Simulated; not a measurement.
# CeCu, r2SCAN: a self-consistent calculation at fixed positions

Program: an electronic-structure code (development build), plane waves with its own PAW datasets. The cell is a known structure type with other elements put in, at an estimated volume. It was generated, and needn't be a real material.

## Input

Lengths are in Å, energies in eV and positions fractional. Keys for the starting density, mixing and convergence are left out.

```yaml
crystal:
  lattice:
    - [3.60554, 0.0, 0.0]
    - [0.0, 3.60554, 0.0]
    - [0.0, 0.0, 3.60554]
  atoms:
    - { symbol: Ce, position: [0.5, 0.5, 0.5] }
    - { symbol: Cu, position: [0.0, 0.0, 0.0] }
kpoints:
  mp_grid: { grid: [5, 5, 5], shift: [0.5, 0.5, 0.5] }
magnetization:
  spin_polarized: false
scf:
  occupations: { method: fermi_dirac }
  lower_state_search: standard
hamiltonian:
  pseudopotentials: { kind: paw }
  xc: r2scan
basis:
  ecutwfc: 500
```

## Result

- Free energy: -13220.8748 eV per cell, -6610.4374 eV per atom (its zero depends on the PAW datasets)
- Energy extrapolated to zero smearing: -13220.7811 eV per cell
- Valence electrons: 31
- k-points at the start of the run: 10
- Spin: not polarised

Electrons near each atom are the smooth valence density's integral over a sphere (radii in Å: Ce 1.40, Cu 1.40). The spheres may overlap, only waves up to 11 Å⁻¹ are summed, and the values aren't ionic charges.

| Atom | Electrons |
|---|---|
| Ce 1 | 9.38 |
| Cu 2 | 18.39 |

Long-wave Fourier components of the smooth valence density, as the integral over the cell of the density times exp(-iG·r), in electrons:

| h k l | d, Å | Re | Im |
|---|---|---|---|
| 0 0 1 | 3.606 | 9.84 | 0.00 |
| 0 1 0 | 3.606 | 9.84 | 0.00 |
| 1 0 0 | 3.606 | 9.84 | 0.00 |
| 0 1 1 | 2.550 | 16.7 | 0.00 |
| 0 1 -1 | 2.550 | 16.7 | 0.00 |
| 1 0 1 | 2.550 | 16.7 | 0.00 |
| 1 0 -1 | 2.550 | 16.7 | 0.00 |
| 1 1 0 | 2.550 | 16.7 | 0.00 |
| 1 -1 0 | 2.550 | 16.7 | 0.00 |
| 1 1 1 | 2.082 | 9.75 | 0.00 |
| 1 1 -1 | 2.082 | 9.75 | 0.00 |
| 1 -1 1 | 2.082 | 9.75 | 0.00 |
| 1 -1 -1 | 2.082 | 9.75 | 0.00 |
| 0 0 2 | 1.803 | 11.2 | 0.00 |

This state isn't known to be the ground state. Spin polarisation was switched off, and a magnetic state may lie much lower.
